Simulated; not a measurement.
# Rb2Cl6Ru2, r2SCAN: a self-consistent calculation at fixed positions

Program: an electronic-structure code (development build), plane waves with its own PAW datasets. The cell is a known structure type with other elements put in, then strained and with its atoms displaced. It was generated, and needn't be a real material.

## Input

Lengths are in Å, energies in eV and positions fractional. Keys for the starting density, mixing and convergence are left out.

```yaml
crystal:
  lattice:
    - [6.986174, -0.022879, 0.020789]
    - [-3.512901, 6.002888, -0.024054]
    - [0.017654, -0.013393, 5.890557]
  atoms:
    - { symbol: Rb, position: [0.299904, 0.67379, 0.755382] }
    - { symbol: Rb, position: [0.694999, 0.3723, 0.261698] }
    - { symbol: Cl, position: [0.170622, 0.861636, 0.257969] }
    - { symbol: Cl, position: [0.331401, 0.165175, 0.753363] }
    - { symbol: Cl, position: [0.138226, 0.313456, 0.255872] }
    - { symbol: Cl, position: [0.879579, 0.170923, 0.726163] }
    - { symbol: Cl, position: [0.680017, 0.852105, 0.25293] }
    - { symbol: Cl, position: [0.82972, 0.658641, 0.754123] }
    - { symbol: Ru, position: [0.991576, 0.026948, 0.007593] }
    - { symbol: Ru, position: [0.002675, 0.010736, 0.516229] }
kpoints:
  mp_grid: { grid: [3, 3, 3], shift: [0.0, 0.0, 0.5] }
magnetization:
  spin_polarized: false
scf:
  occupations: { method: fermi_dirac }
  lower_state_search: "off"
hamiltonian:
  pseudopotentials: { kind: paw }
  xc: r2scan
basis:
  ecutwfc: 500
```

## Result

- Free energy: -24850.0511 eV per cell, -2485.0051 eV per atom (its zero depends on the PAW datasets)
- Energy extrapolated to zero smearing: -24850.0323 eV per cell
- Valence electrons: 92
- k-points at the start of the run: 14
- Spin: not polarised

Electrons near each atom are the smooth valence density's integral over a sphere (radii in Å: Rb 1.40, Cl 1.28, Ru 1.40). The spheres may overlap, only waves up to 11 Å⁻¹ are summed, and the values aren't ionic charges.

| Atom | Electrons |
|---|---|
| Rb 1 | 7.45 |
| Rb 2 | 7.45 |
| Cl 3 | 6.29 |
| Cl 4 | 6.27 |
| Cl 5 | 6.39 |
| Cl 6 | 6.57 |
| Cl 7 | 6.29 |
| Cl 8 | 6.25 |
| Ru 9 | 15.23 |
| Ru 10 | 15.38 |

Long-wave Fourier components of the smooth valence density, as its integral over the cell times exp(-iG·r), in electrons:

| h k l | d, Å | Re | Im |
|---|---|---|---|
| 1 -1 0 | 6.053 | 27.0 | 2.72 |
| 1 0 0 | 6.018 | 31.6 | 0.16 |
| 0 1 0 | 5.991 | 27.0 | -3.53 |
| 0 0 1 | 5.890 | -1.44 | 0.71 |
| 1 -1 1 | 4.237 | -1.06 | 1.71 |
| 1 0 1 | 4.216 | 3.36 | 0.93 |
| 0 1 -1 | 4.210 | 1.29 | -0.07 |
| 1 -1 -1 | 4.206 | 1.25 | 1.67 |
| 1 0 -1 | 4.204 | -4.54 | -0.84 |
| 0 1 1 | 4.191 | -2.07 | -0.29 |
| 2 -1 0 | 3.493 | 22.6 | 7.82 |
| 1 -2 0 | 3.477 | 21.8 | 9.34 |
| 1 1 0 | 3.458 | 22.2 | -6.32 |
| 2 -2 0 | 3.026 | 2.35 | 4.77 |

This state isn't known to be the ground state.
